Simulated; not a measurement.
# Mn2N2, PBE +U: a self-consistent calculation at fixed positions

Program: an electronic-structure code (development build), plane waves with its own PAW datasets. The cell is a known structure type with other elements put in, at an estimated volume. It was generated, and needn't be a real material.

## Input

Lengths are in Å, energies in eV and positions fractional. Keys for the starting density, mixing and convergence are left out.

```yaml
crystal:
  lattice:
    - [4.18767286, 2.09383643, 2.09383643]
    - [2.09383643, 4.18767286, 2.09383643]
    - [2.09383643, 2.09383643, 4.18767286]
  atoms:
    - { symbol: Mn, position: [0.0, 0.0, 0.0], spin: 2.8 }
    - { symbol: Mn, position: [0.5, 0.5, 0.5], spin: -2.8 }
    - { symbol: "N", position: [0.25, 0.25, 0.25] }
    - { symbol: "N", position: [0.75, 0.75, 0.75] }
  symmetry: { detect: false, time_reversal: true }
kpoints:
  mp_grid: { grid: [7, 7, 7], shift: [0.5, 0.5, 0.5] }
magnetization:
  spin_polarized: true
scf:
  occupations: { method: fermi_dirac }
hamiltonian:
  pseudopotentials: { kind: paw }
  xc: pbe
  hubbard:
    projectors: all-electron-ortho-atomic
    sites: [{ species: Mn, l: d, u_eff: 3.06 }]
basis:
  ecutwfc: 420
```

## Result

- Free energy: -8563.0122 eV per cell, -2140.7530 eV per atom (its zero depends on the PAW datasets)
- Energy extrapolated to zero smearing: -8562.9910 eV per cell
- Valence electrons: 40
- k-points at the start of the run: 172
- Spin: collinear
- Total spin moment of the cell: about -7.9 μB

Electrons near each atom are the smooth valence density's integral over a sphere (radii in Å: Mn 1.40, N 1.02). The spheres may overlap, only waves up to 11 Å⁻¹ are summed, and the values aren't ionic charges. The spin moments are the program's own, from other spheres that don't overlap.

| Atom | Electrons | Spin moment, μB |
|---|---|---|
| Mn 1 | 14.91 | -3.56 |
| Mn 2 | 14.91 | -3.56 |
| N 3 | 4.99 | 0.08 |
| N 4 | 4.99 | 0.08 |

Long-wave Fourier components of the smooth valence density, as its integral over the cell times exp(-iG·r), in electrons:

| h k l | d, Å | Re | Im |
|---|---|---|---|
| 0 1 1 | 2.418 | 12.2 | 0.00 |
| 1 0 1 | 2.418 | 12.2 | 0.00 |
| 1 1 0 | 2.418 | 12.2 | 0.00 |
| 2 2 2 | 2.418 | 12.2 | 0.00 |
| 1 1 2 | 2.094 | 20.2 | 0.00 |
| 2 1 1 | 2.094 | 20.2 | 0.00 |
| 1 2 1 | 2.094 | 20.2 | 0.00 |
| 3 2 3 | 1.481 | 12.2 | 0.00 |
| 0 1 -1 | 1.481 | 12.2 | 0.00 |
| 1 0 -1 | 1.481 | 12.2 | 0.00 |
| 1 -1 0 | 1.481 | 12.2 | 0.00 |
| 2 3 3 | 1.481 | 12.2 | 0.00 |
| 3 3 2 | 1.481 | 12.2 | 0.00 |
| 1 2 3 | 1.263 | 6.57 | 0.00 |

This state isn't known to be the ground state.
